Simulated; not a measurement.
# LaB6, a composed functional: a self-consistent calculation at fixed positions

Program: an electronic-structure code (development build), plane waves with its own PAW datasets. The cell matches entry 2104736 of the Crystallography Open Database, at 1.007 times its volume per atom.

## Input

Lengths are in Å, energies in eV and positions fractional. Keys for the starting density, mixing and convergence are left out.

```yaml
crystal:
  lattice:
    - [4.166936, 0.0, 0.0]
    - [0.0, 4.166936, 0.0]
    - [0.0, 0.0, 4.166936]
  atoms:
    - { symbol: La, position: [0.0, 0.0, 0.0] }
    - { symbol: B, position: [0.19853, 0.5, 0.5] }
    - { symbol: B, position: [0.5, 0.19853, 0.5] }
    - { symbol: B, position: [0.80147, 0.5, 0.5] }
    - { symbol: B, position: [0.5, 0.80147, 0.5] }
    - { symbol: B, position: [0.5, 0.5, 0.19853] }
    - { symbol: B, position: [0.5, 0.5, 0.80147] }
kpoints:
  mp_grid: { grid: [3, 3, 3], shift: [0, 0, 0] }
magnetization:
  spin_polarized: false
scf:
  occupations: { method: fermi_dirac, width: 0.0321 }
hamiltonian:
  pseudopotentials: { kind: paw }
  xc:
    exchange: pbe
    correlation: pbe
    exx: { coeff: 0.226, omega: 0.32 }
basis:
  ecutwfc: 420
```

## Result

The hybrid ran on the mesh above. Its free energy and density were then corrected to a 4×4×4 mesh, by adding the change that a PBE run showed between the two meshes.

- Free energy: -7194.0541 eV per cell, -1027.7220 eV per atom (its zero depends on the PAW datasets)
- Valence electrons: 29
- k-points at the start of the run: 4
- Spin: not polarised

Electrons near each atom are the smooth valence density's integral over a sphere (radii in Å: La 1.40, B 1.15). The spheres may overlap, only waves up to 11 Å⁻¹ are summed, and the values aren't ionic charges.

| Atom | Electrons |
|---|---|
| La 1 | 8.14 |
| B 2 | 3.55 |
| B 3 | 3.55 |
| B 4 | 3.55 |
| B 5 | 3.55 |
| B 6 | 3.55 |
| B 7 | 3.55 |

Long-wave Fourier components of the smooth valence density, as its integral over the cell times exp(-iG·r), in electrons:

| h k l | d, Å | Re | Im |
|---|---|---|---|
| 0 0 1 | 4.167 | -0.72 | 0.00 |
| 0 1 0 | 4.167 | -0.72 | 0.00 |
| 1 0 0 | 4.167 | -0.72 | 0.00 |
| 0 1 1 | 2.946 | 4.78 | 0.00 |
| 0 1 -1 | 2.946 | 4.78 | 0.00 |
| 1 0 1 | 2.946 | 4.78 | 0.00 |
| 1 0 -1 | 2.946 | 4.78 | 0.00 |
| 1 1 0 | 2.946 | 4.78 | 0.00 |
| 1 -1 0 | 2.946 | 4.78 | 0.00 |
| 1 1 1 | 2.406 | 4.35 | 0.00 |
| 1 1 -1 | 2.406 | 4.35 | 0.00 |
| 1 -1 1 | 2.406 | 4.35 | 0.00 |
| 1 -1 -1 | 2.406 | 4.35 | 0.00 |
| 0 0 2 | 2.083 | 3.13 | 0.00 |

This state isn't known to be the ground state.
